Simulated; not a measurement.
# Th2H4, PBE: a self-consistent calculation at fixed positions

Program: an electronic-structure code (development build), plane waves with its own PAW datasets. The cell is strained, with displaced atoms. It was generated, and needn't be a real material.

## Input

Lengths are in Å, energies in eV and positions fractional. Keys for the starting density, mixing and convergence are left out.

```yaml
crystal:
  lattice:
    - [-4.119243, 0.011911, 5.057245]
    - [2.051043, -2.048898, 2.516775]
    - [2.048556, 2.055837, 2.524458]
  atoms:
    - { symbol: Th, position: [0.993323, 0.016055, 0.019695] }
    - { symbol: Th, position: [0.506842, 0.519205, 0.516562] }
    - { symbol: H, position: [0.117634, 0.599307, 0.657168] }
    - { symbol: H, position: [0.63216, 0.112948, 0.115331] }
    - { symbol: H, position: [0.362736, 0.855986, 0.892501] }
    - { symbol: H, position: [0.886408, 0.381912, 0.374341] }
kpoints:
  mp_grid: { grid: [3, 5, 5], shift: [0.5, 0.0, 0.0] }
magnetization:
  spin_polarized: false
scf:
  occupations: { method: fermi_dirac }
  lower_state_search: "off"
hamiltonian:
  pseudopotentials: { kind: paw }
  xc: pbe
basis:
  ecutwfc: 420
```

## Result

- Free energy: -26533.5437 eV per cell, -4422.2573 eV per atom (its zero depends on the PAW datasets)
- Energy extrapolated to zero smearing: -26533.5051 eV per cell
- Valence electrons: 28
- k-points at the start of the run: 38
- Spin: not polarised

Electrons near each atom are the smooth valence density's integral over a sphere (radii in Å: Th 1.40, H 0.66). The spheres may overlap, only waves up to 11 Å⁻¹ are summed, and the values aren't ionic charges.

| Atom | Electrons |
|---|---|
| Th 1 | 8.52 |
| Th 2 | 8.49 |
| H 3 | 0.68 |
| H 4 | 0.69 |
| H 5 | 0.67 |
| H 6 | 0.69 |

Long-wave Fourier components of the smooth valence density, as its integral over the cell times exp(-iG·r), in electrons:

| h k l | d, Å | Re | Im |
|---|---|---|---|
| 1 0 0 | 6.387 | 0.17 | 0.74 |
| 0 0 1 | 3.451 | 0.23 | -0.02 |
| 0 1 0 | 3.447 | -0.12 | 0.14 |
| 2 0 0 | 3.193 | 8.35 | -0.01 |
| 1 0 1 | 3.191 | 8.36 | -0.95 |
| 0 1 1 | 3.181 | 8.22 | -1.85 |
| 1 1 0 | 3.179 | 8.12 | -0.92 |
| 1 1 1 | 3.111 | 0.15 | 0.49 |
| 1 -1 0 | 2.906 | 4.32 | 1.03 |
| 1 0 -1 | 2.902 | 4.33 | 0.64 |
| 1 -1 -1 | 2.641 | -0.21 | 0.33 |
| 2 1 1 | 2.525 | 2.54 | -1.24 |
| 2 0 1 | 2.488 | 0.00 | 0.24 |
| 2 1 0 | 2.479 | -0.29 | 0.34 |

This state isn't known to be the ground state.
